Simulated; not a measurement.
# Gd2N2, PBE: a self-consistent calculation at fixed positions

Program: an electronic-structure code (development build), plane waves with its own PAW datasets. The cell is a known structure type with other elements put in, at an estimated volume. It was generated, and needn't be a real material.

## Input

Lengths are in Å, energies in eV and positions fractional. Keys for the starting density, mixing and convergence are left out.

```yaml
crystal:
  lattice:
    - [4.82172218, 2.41086109, 2.41086109]
    - [2.41086109, 4.82172218, 2.41086109]
    - [2.41086109, 2.41086109, 4.82172218]
  atoms:
    - { symbol: Gd, position: [0.0, 0.0, 0.0], spin: 7.0 }
    - { symbol: Gd, position: [0.5, 0.5, 0.5], spin: 7.0 }
    - { symbol: "N", position: [0.25, 0.25, 0.25] }
    - { symbol: "N", position: [0.75, 0.75, 0.75] }
kpoints:
  mp_grid: { grid: [6, 6, 6], shift: [0.5, 0.5, 0.5] }
magnetization:
  spin_polarized: true
scf:
  occupations: { method: fermi_dirac, width: 0.0901 }
hamiltonian:
  pseudopotentials: { kind: paw }
  xc: pbe
basis:
  ecutwfc: 420
```

## Result

- Free energy: -19438.4005 eV per cell, -4859.6001 eV per atom (its zero depends on the PAW datasets)
- Energy extrapolated to zero smearing: -19438.3948 eV per cell
- Valence electrons: 46
- k-points at the start of the run: 28
- Spin: collinear
- Total spin moment of the cell: about 14.0 μB

Electrons near each atom are the smooth valence density's integral over a sphere (radii in Å: Gd 1.40, N 1.02). The spheres may overlap, only waves up to 11 Å⁻¹ are summed, and the values aren't ionic charges. The spin moments are the program's own, from other spheres that don't overlap.

| Atom | Electrons | Spin moment, μB |
|---|---|---|
| Gd 1 | 16.01 | 6.83 |
| Gd 2 | 16.01 | 6.83 |
| N 3 | 4.89 | -0.11 |
| N 4 | 4.89 | -0.11 |

Long-wave Fourier components of the smooth valence density, as its integral over the cell times exp(-iG·r), in electrons:

| h k l | d, Å | Re | Im |
|---|---|---|---|
| 2 2 2 | 2.784 | 13.0 | 0.00 |
| 0 1 1 | 2.784 | 13.0 | 0.00 |
| 1 0 1 | 2.784 | 13.0 | 0.00 |
| 1 1 0 | 2.784 | 13.0 | 0.00 |
| 1 1 2 | 2.411 | 22.4 | 0.00 |
| 1 2 1 | 2.411 | 22.4 | 0.00 |
| 2 1 1 | 2.411 | 22.4 | 0.00 |
| 3 3 2 | 1.705 | 12.5 | 0.00 |
| 2 3 3 | 1.705 | 12.5 | 0.00 |
| 3 2 3 | 1.705 | 12.5 | 0.00 |
| 0 1 -1 | 1.705 | 12.5 | 0.00 |
| 1 0 -1 | 1.705 | 12.5 | 0.00 |
| 1 -1 0 | 1.705 | 12.5 | 0.00 |
| 3 1 2 | 1.454 | 4.81 | 0.00 |

This state isn't known to be the ground state.
